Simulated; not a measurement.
# Ti4Os4, revPBE: a self-consistent calculation at fixed positions

Program: an electronic-structure code (development build), plane waves with its own PAW datasets. The cell is strained, with displaced atoms. It was generated, and needn't be a real material.

## Input

Lengths are in Å, energies in eV and positions fractional. Keys for the starting density, mixing and convergence are left out.

```yaml
crystal:
  lattice:
    - [3.077612, 3.090951, -3.08542]
    - [-3.08174, 3.094613, 3.084954]
    - [3.090396, -0.002297, 3.095907]
  atoms:
    - { symbol: Ti, position: [0.219541, 0.235984, 0.505132] }
    - { symbol: Ti, position: [0.775897, 0.760836, 0.52598] }
    - { symbol: Ti, position: [0.492437, 0.965718, 0.022479] }
    - { symbol: Ti, position: [0.995826, 0.515571, 0.006138] }
    - { symbol: Os, position: [0.970343, 0.97609, 0.988716] }
    - { symbol: Os, position: [0.476428, 0.481807, 0.024208] }
    - { symbol: Os, position: [0.717758, 0.231995, 0.517778] }
    - { symbol: Os, position: [0.250788, 0.753038, 0.445045] }
kpoints:
  mp_grid: { grid: [4, 4, 4], shift: [0.0, 0.0, 0.5] }
magnetization:
  spin_polarized: false
scf:
  occupations: { method: fermi_dirac }
  lower_state_search: "off"
hamiltonian:
  pseudopotentials: { kind: paw }
  xc: revpbe
basis:
  ecutwfc: 420
```

## Result

- Free energy: -55590.5597 eV per cell, -6948.8200 eV per atom (its zero depends on the PAW datasets)
- Energy extrapolated to zero smearing: -55590.5098 eV per cell
- Valence electrons: 112
- k-points at the start of the run: 32
- Spin: not polarised

Electrons near each atom are the smooth valence density's integral over a sphere (radii in Å: Ti 1.40, Os 1.40). The spheres may overlap, only waves up to 11 Å⁻¹ are summed, and the values aren't ionic charges.

| Atom | Electrons |
|---|---|
| Ti 1 | 11.30 |
| Ti 2 | 11.45 |
| Ti 3 | 11.56 |
| Ti 4 | 11.38 |
| Os 5 | 15.11 |
| Os 6 | 14.95 |
| Os 7 | 14.94 |
| Os 8 | 15.14 |

Long-wave Fourier components of the smooth valence density, as its integral over the cell times exp(-iG·r), in electrons:

| h k l | d, Å | Re | Im |
|---|---|---|---|
| 0 1 0 | 5.047 | 3.00 | 3.64 |
| 1 0 0 | 5.043 | 0.69 | 0.09 |
| 0 0 1 | 4.374 | 0.67 | -3.61 |
| 1 -1 0 | 4.359 | 0.14 | 0.07 |
| 1 0 -1 | 3.308 | 5.32 | -3.13 |
| 0 1 1 | 3.306 | 0.79 | 5.00 |
| 0 1 -1 | 3.305 | -6.19 | 1.77 |
| 1 0 1 | 3.301 | -6.57 | 3.02 |
| 1 1 0 | 3.093 | 7.03 | 6.55 |
| 1 -1 -1 | 3.091 | 6.87 | -2.36 |
| 1 -1 1 | 3.085 | 7.43 | 6.10 |
| 1 -2 0 | 2.631 | -0.45 | 3.64 |
| 2 -1 0 | 2.630 | 5.70 | -1.05 |
| 1 1 -1 | 2.527 | 0.48 | 3.79 |

This state isn't known to be the ground state.
